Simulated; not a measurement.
# GdCo2Si2, a composed functional: a self-consistent calculation at fixed positions

Program: an electronic-structure code (development build), plane waves with its own PAW datasets. The cell is a known structure type with other elements put in, at an estimated volume. It was generated, and needn't be a real material.

## Input

Lengths are in Å, energies in eV and positions fractional. Keys for the starting density, mixing and convergence are left out.

```yaml
crystal:
  lattice:
    - [0.0, 3.882223, 0.0]
    - [3.882223, 0.0, 0.0]
    - [1.941111, 1.941111, -5.09535]
  atoms:
    - { symbol: Gd, position: [0.0, 0.0, 0.0] }
    - { symbol: Co, position: [0.75, 0.25, 0.5] }
    - { symbol: Co, position: [0.25, 0.75, 0.5] }
    - { symbol: Si, position: [0.375, 0.375, 0.25] }
    - { symbol: Si, position: [0.625, 0.625, 0.75] }
kpoints:
  mp_grid: { grid: [5, 5, 4], shift: [0.5, 0.5, 0.5] }
magnetization:
  spin_polarized: false
scf:
  occupations: { method: fermi_dirac }
  lower_state_search: "off"
hamiltonian:
  pseudopotentials: { kind: paw }
  xc:
    exchange: { pbe: { weight: 1.0, kappa: 1.007, mu: 0.1425 } }
    correlation: pbe
basis:
  ecutwfc: 420
```

## Result

- Free energy: -20678.6704 eV per cell, -4135.7341 eV per atom (its zero depends on the PAW datasets)
- Energy extrapolated to zero smearing: -20678.2292 eV per cell
- Valence electrons: 60
- k-points at the start of the run: 30
- Spin: not polarised

Electrons near each atom are the smooth valence density's integral over a sphere (radii in Å: Gd 1.40, Co 1.39, Si 1.40). The spheres may overlap, only waves up to 11 Å⁻¹ are summed, and the values aren't ionic charges.

| Atom | Electrons |
|---|---|
| Gd 1 | 15.92 |
| Co 2 | 16.96 |
| Co 3 | 16.96 |
| Si 4 | 3.71 |
| Si 5 | 3.71 |

Long-wave Fourier components of the smooth valence density, as its integral over the cell times exp(-iG·r), in electrons:

| h k l | d, Å | Re | Im |
|---|---|---|---|
| 0 0 1 | 5.095 | -15.9 | 0.00 |
| 0 1 0 | 3.628 | 9.80 | 0.00 |
| 1 0 0 | 3.628 | 9.80 | 0.00 |
| 0 1 1 | 3.628 | 9.80 | 0.00 |
| 1 0 1 | 3.628 | 9.80 | 0.00 |
| 1 1 1 | 2.745 | -12.8 | 0.00 |
| 1 -1 0 | 2.745 | -12.8 | 0.00 |
| 0 1 2 | 2.556 | 9.85 | 0.00 |
| 0 1 -1 | 2.556 | 9.85 | 0.00 |
| 1 0 2 | 2.556 | 9.85 | 0.00 |
| 1 0 -1 | 2.556 | 9.85 | 0.00 |
| 0 0 2 | 2.548 | 30.6 | 0.00 |
| 1 1 0 | 2.417 | 30.5 | 0.00 |
| 1 1 2 | 2.417 | 30.5 | 0.00 |

This state isn't known to be the ground state.
